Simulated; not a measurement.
# Ho4P8Fe4, PBE: a self-consistent calculation at fixed positions

Program: an electronic-structure code (development build), plane waves with its own PAW datasets. The cell is a known structure type with other elements put in, then strained and with its atoms displaced. It was generated, and needn't be a real material.

## Input

Lengths are in Å, energies in eV and positions fractional. Keys for the starting density, mixing and convergence are left out.

```yaml
crystal:
  lattice:
    - [3.771945, -0.008397, -0.004892]
    - [-0.043227, 19.186233, 0.083374]
    - [-0.010795, 0.016169, 3.757963]
  atoms:
    - { symbol: Ho, position: [0.244559, 0.113271, 0.714372] }
    - { symbol: Ho, position: [0.262784, 0.622921, 0.729629] }
    - { symbol: Ho, position: [0.753308, 0.878425, 0.24864] }
    - { symbol: Ho, position: [0.724294, 0.383971, 0.257582] }
    - { symbol: P, position: [0.312635, 0.002217, 0.182332] }
    - { symbol: P, position: [0.266774, 0.508621, 0.291012] }
    - { symbol: P, position: [0.752835, 0.006033, 0.802978] }
    - { symbol: P, position: [0.819659, 0.509644, 0.79549] }
    - { symbol: Fe, position: [0.261077, 0.247712, 0.265674] }
    - { symbol: Fe, position: [0.293592, 0.749569, 0.248962] }
    - { symbol: Fe, position: [0.798143, 0.737433, 0.709271] }
    - { symbol: Fe, position: [0.762899, 0.252809, 0.726883] }
    - { symbol: P, position: [0.1871, 0.326886, 0.713183] }
    - { symbol: P, position: [0.266534, 0.829849, 0.795044] }
    - { symbol: P, position: [0.785417, 0.671531, 0.245421] }
    - { symbol: P, position: [0.67986, 0.17211, 0.237744] }
kpoints:
  mp_grid: { grid: [5, 1, 5], shift: [0.0, 0.5, 0.5] }
magnetization:
  spin_polarized: false
scf:
  occupations: { method: fermi_dirac }
  lower_state_search: "off"
hamiltonian:
  pseudopotentials: { kind: paw }
  xc: pbe
basis:
  ecutwfc: 420
```

## Result

- Free energy: -69247.0862 eV per cell, -4327.9429 eV per atom (its zero depends on the PAW datasets)
- Energy extrapolated to zero smearing: -69245.6948 eV per cell
- Valence electrons: 188
- k-points at the start of the run: 13
- Spin: not polarised

Electrons near each atom are the smooth valence density's integral over a sphere (radii in Å: Ho 1.40, P 1.39, Fe 1.40). The spheres may overlap, only waves up to 11 Å⁻¹ are summed, and the values aren't ionic charges.

| Atom | Electrons |
|---|---|
| Ho 1 | 19.10 |
| Ho 2 | 19.16 |
| Ho 3 | 19.04 |
| Ho 4 | 19.01 |
| P 5 | 4.60 |
| P 6 | 4.42 |
| P 7 | 4.61 |
| P 8 | 4.41 |
| Fe 9 | 16.02 |
| Fe 10 | 15.95 |
| Fe 11 | 16.02 |
| Fe 12 | 16.00 |
| P 13 | 4.93 |
| P 14 | 4.72 |
| P 15 | 4.98 |
| P 16 | 4.85 |

Long-wave Fourier components of the smooth valence density, as its integral over the cell times exp(-iG·r), in electrons:

| h k l | d, Å | Re | Im |
|---|---|---|---|
| 0 1 0 | 19.186 | -0.91 | 1.67 |
| 0 2 0 | 9.593 | -46.9 | -3.85 |
| 0 3 0 | 6.395 | 4.96 | -1.86 |
| 0 4 0 | 4.796 | -4.94 | 1.49 |
| 0 5 0 | 3.837 | -6.42 | -6.60 |
| 1 0 0 | 3.772 | -2.35 | -0.45 |
| 0 0 1 | 3.758 | -9.98 | -1.02 |
| 1 -1 0 | 3.704 | -0.46 | -3.31 |
| 1 1 0 | 3.698 | 0.17 | -0.72 |
| 0 1 1 | 3.694 | 2.29 | 2.04 |
| 0 1 -1 | 3.682 | 2.24 | 2.88 |
| 1 -2 0 | 3.516 | 49.8 | 0.95 |
| 0 2 1 | 3.509 | 59.5 | 5.95 |
| 1 2 0 | 3.505 | -51.5 | -1.05 |

This state isn't known to be the ground state.
